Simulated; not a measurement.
# Bi4Cl4S4In, PBE: a self-consistent calculation at fixed positions

Program: an electronic-structure code (development build), plane waves with its own PAW datasets. The cell is a crystal's, with a point defect. It was generated, and needn't be a real material.

## Input

Lengths are in Å, energies in eV and positions fractional. Keys for the starting density, mixing and convergence are left out.

```yaml
crystal:
  lattice:
    - [7.723626, 0.048613, -0.038403]
    - [0.062313, 9.890069, -0.044136]
    - [-0.01995, -0.017887, 4.046298]
  atoms:
    - { symbol: Bi, position: [0.130352, 0.136575, 0.274535] }
    - { symbol: Bi, position: [0.867049, 0.847805, 0.706049] }
    - { symbol: Bi, position: [0.599319, 0.359415, 0.207813] }
    - { symbol: Bi, position: [0.365868, 0.658064, 0.749836] }
    - { symbol: Cl, position: [0.510396, 0.796113, 0.262523] }
    - { symbol: Cl, position: [0.532225, 0.204809, 0.633079] }
    - { symbol: Cl, position: [0.007393, 0.699704, 0.313818] }
    - { symbol: Cl, position: [0.03542, 0.263299, 0.74547] }
    - { symbol: S, position: [0.758064, 0.009669, 0.267507] }
    - { symbol: S, position: [0.231282, 0.94327, 0.74794] }
    - { symbol: S, position: [0.23023, 0.454082, 0.21469] }
    - { symbol: S, position: [0.745276, 0.547576, 0.709967] }
    - { symbol: In, position: [0.499691, 0.038203, 0.162097] }
kpoints:
  mp_grid: { grid: [3, 2, 5], shift: [0.0, 0.0, 0.5] }
magnetization:
  spin_polarized: false
scf:
  occupations: { method: fermi_dirac }
  lower_state_search: "off"
hamiltonian:
  pseudopotentials: { kind: paw }
  xc: pbe
basis:
  ecutwfc: 420
```

## Result

- Free energy: -63109.1008 eV per cell, -4854.5462 eV per atom (its zero depends on the PAW datasets)
- Energy extrapolated to zero smearing: -63109.0289 eV per cell
- Valence electrons: 125
- k-points at the start of the run: 16
- Spin: not polarised

Electrons near each atom are the smooth valence density's integral over a sphere (radii in Å: Bi 1.40, Cl 1.28, S 1.32, In 1.40). The spheres may overlap, only waves up to 11 Å⁻¹ are summed, and the values aren't ionic charges.

| Atom | Electrons |
|---|---|
| Bi 1 | 12.80 |
| Bi 2 | 12.77 |
| Bi 3 | 12.72 |
| Bi 4 | 12.56 |
| Cl 5 | 6.34 |
| Cl 6 | 6.43 |
| Cl 7 | 6.28 |
| Cl 8 | 6.33 |
| S 9 | 5.74 |
| S 10 | 5.25 |
| S 11 | 5.07 |
| S 12 | 5.08 |
| In 13 | 11.96 |

Long-wave Fourier components of the smooth valence density, as its integral over the cell times exp(-iG·r), in electrons:

| h k l | d, Å | Re | Im |
|---|---|---|---|
| 0 1 0 | 9.889 | 13.7 | 0.19 |
| 1 0 0 | 7.723 | -11.8 | -2.00 |
| 1 1 0 | 6.124 | 3.04 | 4.31 |
| 1 -1 0 | 6.050 | 7.44 | -3.01 |
| 0 2 0 | 4.945 | -6.51 | -4.51 |
| 1 2 0 | 4.188 | -26.7 | 1.93 |
| 1 -2 0 | 4.141 | 12.6 | 1.08 |
| 0 0 1 | 4.046 | -2.93 | -8.78 |
| 2 0 0 | 3.861 | 12.2 | -5.94 |
| 0 1 -1 | 3.756 | 18.9 | 3.74 |
| 0 1 1 | 3.733 | -19.3 | -10.8 |
| 2 1 0 | 3.612 | -24.7 | -5.88 |
| 1 0 -1 | 3.599 | -7.11 | -11.2 |
| 2 -1 0 | 3.582 | 37.9 | 6.13 |

This state isn't known to be the ground state.
